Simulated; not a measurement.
# Cl2Y2, r2SCAN: a self-consistent calculation at fixed positions

Program: an electronic-structure code (development build), plane waves with its own PAW datasets. The cell is a known structure type with other elements put in, then strained and with its atoms displaced. It was generated, and needn't be a real material.

## Input

Lengths are in Å, energies in eV and positions fractional. Keys for the starting density, mixing and convergence are left out.

```yaml
crystal:
  lattice:
    - [1.831547, 3.145119, 0.045469]
    - [-1.834104, 3.146595, 0.01126]
    - [0.090004, -2.011883, 9.528877]
  atoms:
    - { symbol: Cl, position: [0.390852, 0.385616, 0.105747] }
    - { symbol: Cl, position: [0.649133, 0.624082, 0.861123] }
    - { symbol: "Y", position: [0.065232, 0.187024, 0.381788] }
    - { symbol: "Y", position: [0.85506, 0.796211, 0.637146] }
kpoints:
  mp_grid: { grid: [6, 6, 2], shift: [0.0, 0.0, 0.5] }
magnetization:
  spin_polarized: false
scf:
  occupations: { method: gaussian, width: 0.2837 }
  lower_state_search: "off"
hamiltonian:
  pseudopotentials: { kind: paw }
  xc: r2scan
basis:
  ecutwfc: 500
```

## Result

- Free energy: -9890.6252 eV per cell, -2472.6563 eV per atom (its zero depends on the PAW datasets)
- Energy extrapolated to zero smearing: -9890.5639 eV per cell
- Valence electrons: 36
- k-points at the start of the run: 36
- Spin: not polarised

Electrons near each atom are the smooth valence density's integral over a sphere (radii in Å: Cl 1.28, Y 1.40). The spheres may overlap, only waves up to 11 Å⁻¹ are summed, and the values aren't ionic charges.

| Atom | Electrons |
|---|---|
| Cl 1 | 6.09 |
| Cl 2 | 6.16 |
| Y 3 | 8.79 |
| Y 4 | 8.84 |

Long-wave Fourier components of the smooth valence density, as its integral over the cell times exp(-iG·r), in electrons:

| h k l | d, Å | Re | Im |
|---|---|---|---|
| 0 0 1 | 9.545 | -4.36 | 1.78 |
| 0 0 2 | 4.773 | 0.12 | -0.03 |
| 0 0 3 | 3.182 | 2.79 | -3.16 |
| 1 0 0 | 3.155 | 3.19 | 2.81 |
| 0 1 0 | 3.147 | -1.81 | 0.40 |
| 1 1 -1 | 3.121 | 4.13 | 4.77 |
| 0 1 -1 | 3.098 | 4.36 | 0.55 |
| 1 1 0 | 3.084 | -3.06 | -1.01 |
| 1 0 -1 | 3.075 | -0.91 | -0.39 |
| 1 0 1 | 2.922 | -16.4 | -1.74 |
| 0 1 1 | 2.890 | -15.6 | -0.44 |
| 1 1 -2 | 2.861 | -14.4 | -1.41 |
| 0 1 -2 | 2.781 | -4.73 | -2.53 |
| 1 1 1 | 2.778 | 0.10 | -1.37 |

This state isn't known to be the ground state.
